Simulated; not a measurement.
# Zn2Pd2, PBE with spin-orbit coupling: a self-consistent calculation at fixed positions

Program: an electronic-structure code (development build), plane waves with its own PAW datasets. The cell matches entry 1538775 of the Crystallography Open Database, at 1.008 times its volume per atom.

## Input

Lengths are in Å, energies in eV and positions fractional. Keys for the starting density, mixing and convergence are left out.

```yaml
crystal:
  lattice:
    - [4.111473, 0.0, 0.0]
    - [0.0, 4.111473, 0.0]
    - [0.0, 0.0, 3.355363]
  atoms:
    - { symbol: Zn, position: [0.0, 0.5, 0.5] }
    - { symbol: Zn, position: [0.5, 0.0, 0.5] }
    - { symbol: Pd, position: [0.0, 0.0, 0.0] }
    - { symbol: Pd, position: [0.5, 0.5, 0.0] }
kpoints:
  mp_grid: { grid: [5, 5, 5], shift: [0.0, 0.0, 0.0] }
magnetization:
  noncollinear: true
  spin_orbit: true
scf:
  occupations: { method: fermi_dirac }
hamiltonian:
  pseudopotentials: { kind: paw_fr }
  xc: pbe
basis:
  ecutwfc: 420
```

## Result

- Free energy: -20590.2183 eV per cell, -5147.5546 eV per atom (its zero depends on the PAW datasets)
- Energy extrapolated to zero smearing: -20590.1969 eV per cell
- Valence electrons: 60
- k-points at the start of the run: 18
- Spin: spinor wavefunctions, with every site's spin moment under 0.01 μB

Electrons near each atom are the smooth valence density's integral over a sphere (radii in Å: Zn 1.40, Pd 1.40). The spheres may overlap, only waves up to 11 Å⁻¹ are summed, and the values aren't ionic charges.

| Atom | Electrons |
|---|---|
| Zn 1 | 11.44 |
| Zn 2 | 11.44 |
| Pd 3 | 17.46 |
| Pd 4 | 17.46 |

Long-wave Fourier components of the smooth valence density, as its integral over the cell times exp(-iG·r), in electrons:

| h k l | d, Å | Re | Im |
|---|---|---|---|
| 0 0 1 | 3.355 | 7.43 | 0.00 |
| 1 1 0 | 2.907 | 6.13 | 0.00 |
| 1 -1 0 | 2.907 | 6.13 | 0.00 |
| 1 1 1 | 2.197 | 30.5 | 0.00 |
| 1 1 -1 | 2.197 | 30.5 | 0.00 |
| 1 -1 1 | 2.197 | 30.5 | 0.00 |
| 1 -1 -1 | 2.197 | 30.5 | 0.00 |
| 0 2 0 | 2.056 | 28.4 | 0.00 |
| 2 0 0 | 2.056 | 28.4 | 0.00 |
| 0 2 1 | 1.753 | 0.48 | 0.00 |
| 0 2 -1 | 1.753 | 0.48 | 0.00 |
| 2 0 1 | 1.753 | 0.48 | 0.00 |
| 2 0 -1 | 1.753 | 0.48 | 0.00 |
| 0 0 2 | 1.678 | 21.7 | 0.00 |

This state isn't known to be the ground state.
